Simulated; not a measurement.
# Zr6P2O8, r2SCAN: a self-consistent calculation at fixed positions

Program: an electronic-structure code (development build), plane waves with its own PAW datasets. The cell is a known structure type with other elements put in, at an estimated volume. It was generated, and needn't be a real material.

## Input

Lengths are in Å, energies in eV and positions fractional. Keys for the starting density, mixing and convergence are left out.

```yaml
crystal:
  lattice:
    - [5.853792, 0.0, 0.0]
    - [0.0, 5.853792, 0.0]
    - [0.0, 0.0, 5.853792]
  atoms:
    - { symbol: Zr, position: [0.25, 0.0, 0.5] }
    - { symbol: Zr, position: [0.5, 0.25, 0.0] }
    - { symbol: Zr, position: [0.75, 0.0, 0.5] }
    - { symbol: Zr, position: [0.5, 0.75, 0.0] }
    - { symbol: Zr, position: [0.0, 0.5, 0.25] }
    - { symbol: Zr, position: [0.0, 0.5, 0.75] }
    - { symbol: P, position: [0.0, 0.0, 0.0] }
    - { symbol: P, position: [0.5, 0.5, 0.5] }
    - { symbol: O, position: [0.1486, 0.1486, 0.1486] }
    - { symbol: O, position: [0.6486, 0.3514, 0.3514] }
    - { symbol: O, position: [0.8514, 0.8514, 0.1486] }
    - { symbol: O, position: [0.3514, 0.6486, 0.3514] }
    - { symbol: O, position: [0.1486, 0.8514, 0.8514] }
    - { symbol: O, position: [0.6486, 0.6486, 0.6486] }
    - { symbol: O, position: [0.8514, 0.1486, 0.8514] }
    - { symbol: O, position: [0.3514, 0.3514, 0.6486] }
kpoints:
  mp_grid: { grid: [3, 3, 3], shift: [0.0, 0.0, 0.0] }
magnetization:
  spin_polarized: false
scf:
  occupations: { method: fermi_dirac, width: 0.0229 }
  lower_state_search: "off"
hamiltonian:
  pseudopotentials: { kind: paw }
  xc: r2scan
basis:
  ecutwfc: 500
```

## Result

- Free energy: -31240.5170 eV per cell, -1952.5323 eV per atom (its zero depends on the PAW datasets)
- Energy extrapolated to zero smearing: -31240.5035 eV per cell
- Valence electrons: 130
- k-points at the start of the run: 4
- Spin: not polarised

Electrons near each atom are the smooth valence density's integral over a sphere (radii in Å: Zr 1.40, P 1.39, O 0.95). The spheres may overlap, only waves up to 11 Å⁻¹ are summed, and the values aren't ionic charges.

| Atom | Electrons |
|---|---|
| Zr 1 | 10.23 |
| Zr 2 | 10.23 |
| Zr 3 | 10.23 |
| Zr 4 | 10.23 |
| Zr 5 | 10.23 |
| Zr 6 | 10.23 |
| P 7 | 10.58 |
| P 8 | 10.58 |
| O 9 | 6.03 |
| O 10 | 6.03 |
| O 11 | 6.03 |
| O 12 | 6.03 |
| O 13 | 6.03 |
| O 14 | 6.03 |
| O 15 | 6.03 |
| O 16 | 6.03 |

Long-wave Fourier components of the smooth valence density, as its integral over the cell times exp(-iG·r), in electrons:

| h k l | d, Å | Re | Im |
|---|---|---|---|
| 0 1 1 | 4.139 | 3.40 | 0.00 |
| 0 1 -1 | 4.139 | 3.40 | 0.00 |
| 1 0 1 | 4.139 | 3.40 | 0.00 |
| 1 0 -1 | 4.139 | 3.40 | 0.00 |
| 1 1 0 | 4.139 | 3.40 | 0.00 |
| 1 -1 0 | 4.139 | 3.40 | 0.00 |
| 0 0 2 | 2.927 | 5.50 | 0.00 |
| 0 2 0 | 2.927 | 5.50 | 0.00 |
| 2 0 0 | 2.927 | 5.50 | 0.00 |
| 0 1 2 | 2.618 | 19.7 | 0.00 |
| 0 1 -2 | 2.618 | 19.7 | 0.00 |
| 0 2 1 | 2.618 | -19.7 | 0.00 |
| 0 2 -1 | 2.618 | -19.7 | 0.00 |
| 1 0 2 | 2.618 | -19.7 | 0.00 |

This state isn't known to be the ground state.
